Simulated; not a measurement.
# Hg4Pr2, a composed functional: a self-consistent calculation at fixed positions

Program: an electronic-structure code (development build), plane waves with its own PAW datasets. The cell is a known structure type with other elements put in, then strained and with its atoms displaced. It was generated, and needn't be a real material.

## Input

Lengths are in Å, energies in eV and positions fractional. Keys for the starting density, mixing and convergence are left out.

```yaml
crystal:
  lattice:
    - [-2.522804, 3.950305, 4.255157]
    - [5.120535, 0.042055, 0.004953]
    - [2.589238, 4.077073, -4.333195]
  atoms:
    - { symbol: Hg, position: [0.206683, 0.167429, 0.877952] }
    - { symbol: Hg, position: [0.621366, 0.148804, 0.284926] }
    - { symbol: Hg, position: [0.777294, 0.827989, 0.124037] }
    - { symbol: Hg, position: [0.373389, 0.826477, 0.706491] }
    - { symbol: Pr, position: [0.776972, 0.540302, 0.705922] }
    - { symbol: Pr, position: [0.230496, 0.484121, 0.281602] }
kpoints:
  mp_grid: { grid: [3, 4, 3], shift: [0.5, 0.5, 0.5] }
magnetization:
  spin_polarized: false
scf:
  occupations: { method: methfessel_paxton, width: 0.0668 }
hamiltonian:
  pseudopotentials: { kind: paw }
  xc: { exchange: r2scan, correlation: pbe }
basis:
  ecutwfc: 500
```

## Result

- Free energy: -69198.3620 eV per cell, -11533.0603 eV per atom (its zero depends on the PAW datasets)
- Energy extrapolated to zero smearing: -69198.3639 eV per cell
- Valence electrons: 106
- k-points at the start of the run: 18
- Spin: not polarised

Electrons near each atom are the smooth valence density's integral over a sphere (radii in Å: Hg 1.40, Pr 1.40). The spheres may overlap, only waves up to 11 Å⁻¹ are summed, and the values aren't ionic charges.

| Atom | Electrons |
|---|---|
| Hg 1 | 18.60 |
| Hg 2 | 18.62 |
| Hg 3 | 18.62 |
| Hg 4 | 18.61 |
| Pr 5 | 10.27 |
| Pr 6 | 10.27 |

Long-wave Fourier components of the smooth valence density, as its integral over the cell times exp(-iG·r), in electrons:

| h k l | d, Å | Re | Im |
|---|---|---|---|
| 0 0 1 | 5.923 | 11.9 | -0.58 |
| 1 0 0 | 5.808 | -14.4 | -0.10 |
| 0 1 0 | 4.403 | 15.8 | 2.82 |
| 1 -1 -1 | 4.394 | 14.0 | -0.87 |
| 0 1 1 | 4.349 | 1.37 | -2.93 |
| 1 0 -1 | 4.296 | -17.3 | -1.74 |
| 1 -1 0 | 4.284 | 0.17 | 2.97 |
| 1 0 1 | 4.013 | 36.2 | 2.02 |
| 1 -1 -2 | 3.070 | 17.3 | -2.62 |
| 0 1 -1 | 3.053 | 15.3 | 0.22 |
| 1 1 0 | 3.043 | -16.9 | -0.37 |
| 2 -1 -1 | 3.015 | -15.0 | -2.20 |
| 0 1 2 | 2.999 | 31.2 | -0.16 |
| 1 1 1 | 2.972 | 31.1 | 1.90 |

This state isn't known to be the ground state.
